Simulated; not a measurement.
# Ba2CuWO6H, PBE: a self-consistent calculation at fixed positions

Program: an electronic-structure code (development build), plane waves with its own PAW datasets. The cell is a crystal's, with a point defect. It was generated, and needn't be a real material.

## Input

Lengths are in Å, energies in eV and positions fractional. Keys for the starting density, mixing and convergence are left out.

```yaml
crystal:
  lattice:
    - [-0.023654, 5.651915, -0.033467]
    - [5.65678, -0.023654, -0.081305]
    - [2.879661, 2.840103, -4.302517]
  atoms:
    - { symbol: Ba, position: [0.754788, 0.253153, 0.494278] }
    - { symbol: Ba, position: [0.249762, 0.755102, 0.496029] }
    - { symbol: Cu, position: [0.00936, 0.999508, 0.999811] }
    - { symbol: W, position: [0.507907, 0.50431, 0.99751] }
    - { symbol: O, position: [0.230022, 0.262523, 0.009675] }
    - { symbol: O, position: [0.273575, 0.762273, 0.999107] }
    - { symbol: O, position: [0.767452, 0.723817, 0.995031] }
    - { symbol: O, position: [0.723677, 0.236901, 0.008613] }
    - { symbol: O, position: [0.282218, 0.285963, 0.431056] }
    - { symbol: O, position: [0.72538, 0.716931, 0.559405] }
    - { symbol: H, position: [0.8402, 0.393739, 0.937766] }
kpoints:
  mp_grid: { grid: [4, 4, 4], shift: [0.0, 0.0, 0.5] }
magnetization:
  spin_polarized: false
scf:
  occupations: { method: fermi_dirac }
  lower_state_search: "off"
hamiltonian:
  pseudopotentials: { kind: paw }
  xc: pbe
basis:
  ecutwfc: 420
```

## Result

- Free energy: -32334.7598 eV per cell, -2939.5236 eV per atom (its zero depends on the PAW datasets)
- Energy extrapolated to zero smearing: -32334.7319 eV per cell
- Valence electrons: 90
- k-points at the start of the run: 32
- Spin: not polarised

Electrons near each atom are the smooth valence density's integral over a sphere (radii in Å: Ba 1.40, Cu 1.40, W 1.40, O 0.95, H 0.66). The spheres may overlap, only waves up to 11 Å⁻¹ are summed, and the values aren't ionic charges.

| Atom | Electrons |
|---|---|
| Ba 1 | 7.40 |
| Ba 2 | 7.40 |
| Cu 3 | 18.77 |
| W 4 | 13.73 |
| O 5 | 5.70 |
| O 6 | 5.71 |
| O 7 | 5.74 |
| O 8 | 6.08 |
| O 9 | 5.78 |
| O 10 | 5.76 |
| H 11 | 1.43 |

Long-wave Fourier components of the smooth valence density, as its integral over the cell times exp(-iG·r), in electrons:

| h k l | d, Å | Re | Im |
|---|---|---|---|
| 0 1 1 | 4.771 | 2.76 | -0.44 |
| 1 0 1 | 4.731 | 3.55 | -0.09 |
| 1 0 0 | 4.678 | 4.84 | 0.02 |
| 0 1 0 | 4.644 | 3.35 | -0.10 |
| 0 0 1 | 4.244 | 26.9 | -0.60 |
| 1 -1 0 | 4.015 | 24.5 | -2.11 |
| 1 1 1 | 3.980 | 25.3 | -2.48 |
| 1 1 2 | 2.946 | 20.2 | -2.04 |
| 1 -1 -1 | 2.934 | 18.8 | -1.32 |
| 1 -1 1 | 2.899 | 19.1 | -1.36 |
| 1 1 0 | 2.862 | 19.0 | -2.17 |
| 0 2 1 | 2.827 | 18.7 | -0.12 |
| 2 0 1 | 2.826 | 18.3 | -1.97 |
| 0 1 2 | 2.560 | 10.5 | -0.21 |

This state isn't known to be the ground state.
